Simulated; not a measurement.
# H3CaNiF2Eu2Cu2S2, r2SCAN: a self-consistent calculation at fixed positions

Program: an electronic-structure code (development build), plane waves with its own PAW datasets. The cell is a stack of two films. It was generated, and needn't be a real material.

## Input

Lengths are in Å, energies in eV and positions fractional. Keys for the starting density, mixing and convergence are left out.

```yaml
crystal:
  lattice:
    - [4.354808, 0.015109, 0.024424]
    - [-0.012632, -3.705555, 0.02139]
    - [0.058754, -0.061546, 10.623567]
  atoms:
    - { symbol: H, position: [0.432894, 0.59313, 0.067527] }
    - { symbol: H, position: [0.181798, 0.101312, 0.183832] }
    - { symbol: H, position: [0.968904, 0.62789, 0.07297] }
    - { symbol: Ca, position: [0.693529, 0.094916, 0.188094] }
    - { symbol: Ni, position: [0.195182, 0.571887, 0.181071] }
    - { symbol: F, position: [0.840072, 0.630355, 0.312382] }
    - { symbol: F, position: [0.350354, 0.119456, 0.310931] }
    - { symbol: Eu, position: [0.339027, 0.657879, 0.821477] }
    - { symbol: Eu, position: [0.847804, 0.083606, 0.557537] }
    - { symbol: Cu, position: [0.863757, 0.662274, 0.695553] }
    - { symbol: Cu, position: [0.326062, 0.175261, 0.695951] }
    - { symbol: S, position: [0.348506, 0.655132, 0.441199] }
    - { symbol: S, position: [0.874295, 0.139282, 0.933134] }
kpoints:
  mp_grid: { grid: [4, 5, 2], shift: [0.5, 0.0, 0.0] }
magnetization:
  spin_polarized: false
scf:
  occupations: { method: gaussian, width: 0.0821 }
hamiltonian:
  pseudopotentials: { kind: paw }
  xc: r2scan
basis:
  ecutwfc: 500
```

## Result

- Free energy: -41952.5528 eV per cell, -3227.1194 eV per atom (its zero depends on the PAW datasets)
- Energy extrapolated to zero smearing: -41952.5481 eV per cell
- Valence electrons: 129
- k-points at the start of the run: 20
- Spin: not polarised

Electrons near each atom are the smooth valence density's integral over a sphere (radii in Å: H 0.66, Ca 1.40, Ni 1.38, F 0.96, Eu 1.40, Cu 1.40, S 1.32). The spheres may overlap, only waves up to 11 Å⁻¹ are summed, and the values aren't ionic charges.

| Atom | Electrons |
|---|---|
| H 1 | 0.66 |
| H 2 | 0.66 |
| H 3 | 0.64 |
| Ca 4 | 8.81 |
| Ni 5 | 17.90 |
| F 6 | 6.73 |
| F 7 | 6.79 |
| Eu 8 | 15.14 |
| Eu 9 | 15.11 |
| Cu 10 | 19.25 |
| Cu 11 | 19.17 |
| S 12 | 5.20 |
| S 13 | 5.26 |

Long-wave Fourier components of the smooth valence density, as its integral over the cell times exp(-iG·r), in electrons:

| h k l | d, Å | Re | Im |
|---|---|---|---|
| 0 0 1 | 10.623 | -12.7 | 16.3 |
| 0 0 2 | 5.311 | -43.4 | -24.6 |
| 1 0 0 | 4.354 | 7.11 | -11.6 |
| 1 0 1 | 4.045 | -6.13 | -12.3 |
| 1 0 -1 | 4.013 | -2.00 | -10.6 |
| 0 1 0 | 3.705 | -5.32 | 6.94 |
| 0 0 3 | 3.541 | 0.76 | 0.87 |
| 0 1 1 | 3.511 | -12.5 | 11.2 |
| 0 1 -1 | 3.486 | -10.6 | 0.88 |
| 1 0 2 | 3.386 | 8.85 | 5.41 |
| 1 0 -2 | 3.349 | -0.05 | 30.4 |
| 0 1 2 | 3.056 | 6.31 | -11.0 |
| 0 1 -2 | 3.022 | 20.9 | -6.59 |
| 1 -1 0 | 2.832 | -2.73 | -1.62 |

This state isn't known to be the ground state.
